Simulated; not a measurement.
# Ru2Si2Ce, PBE: a self-consistent calculation at fixed positions

Program: an electronic-structure code (development build), plane waves with its own PAW datasets. The cell matches entry 1527725 of the Crystallography Open Database, at 0.977 times its volume per atom.

## Input

Lengths are in Å, energies in eV and positions fractional. Keys for the starting density, mixing and convergence are left out.

```yaml
crystal:
  lattice:
    - [-2.07610337, 2.07610337, 4.85862758]
    - [2.07610337, -2.07610337, 4.85862758]
    - [2.07610337, 2.07610337, -4.85862758]
  atoms:
    - { symbol: Ru, position: [0.75, 0.25, 0.5], spin: 2.23 }
    - { symbol: Ru, position: [0.25, 0.75, 0.5], spin: 2.23 }
    - { symbol: Si, position: [0.3684, 0.3684, 0.0], spin: 2.23 }
    - { symbol: Si, position: [0.6316, 0.6316, 0.0], spin: 2.23 }
    - { symbol: Ce, position: [0.0, 0.0, 0.0], spin: 2.23 }
kpoints:
  mp_grid: { grid: [5, 5, 6], shift: [0.0, 0.0, 0.0] }
magnetization:
  spin_polarized: true
scf:
  occupations: { method: fermi_dirac }
  lower_state_search: "off"
hamiltonian:
  pseudopotentials: { kind: paw }
  xc: pbe
basis:
  ecutwfc: 420
```

## Result

- Free energy: -19608.9768 eV per cell, -3921.7954 eV per atom (its zero depends on the PAW datasets)
- Valence electrons: 52
- Spin: collinear
- Total spin moment of the cell: about -0.5 μB

Electrons near each atom are the smooth valence density's integral over a sphere (radii in Å: Ru 1.40, Si 1.40, Ce 1.40). The spheres may overlap, only waves up to 11 Å⁻¹ are summed, and the values aren't ionic charges. The spin moments are the program's own, from other spheres that don't overlap.

| Atom | Electrons | Spin moment, μB |
|---|---|---|
| Ru 1 | 15.50 | 0.01 |
| Ru 2 | 15.50 | 0.01 |
| Si 3 | 4.00 | 0.00 |
| Si 4 | 4.00 | 0.00 |
| Ce 5 | 9.34 | -0.42 |

Long-wave Fourier components of the smooth valence density, as its integral over the cell times exp(-iG·r), in electrons:

| h k l | d, Å | Re | Im |
|---|---|---|---|
| 1 1 -1 | 4.859 | -18.6 | 0.00 |
| 0 1 0 | 3.818 | 3.93 | 0.00 |
| 0 1 -1 | 3.818 | 3.93 | 0.00 |
| 1 0 0 | 3.818 | 3.93 | 0.00 |
| 1 0 -1 | 3.818 | 3.93 | 0.00 |
| 0 0 1 | 2.936 | -12.6 | 0.00 |
| 1 -1 0 | 2.936 | -12.6 | 0.00 |
| 1 2 -2 | 2.554 | 4.26 | 0.00 |
| 1 2 -1 | 2.554 | 4.26 | 0.00 |
| 2 1 -2 | 2.554 | 4.26 | 0.00 |
| 2 1 -1 | 2.554 | 4.26 | 0.00 |
| 0 2 -1 | 2.513 | 19.0 | 0.00 |
| 1 1 0 | 2.513 | 19.0 | 0.00 |
| 1 1 -2 | 2.513 | 19.0 | 0.00 |

This state isn't known to be the ground state. An open f shell has many self-consistent states, and a run often ends in a higher one.
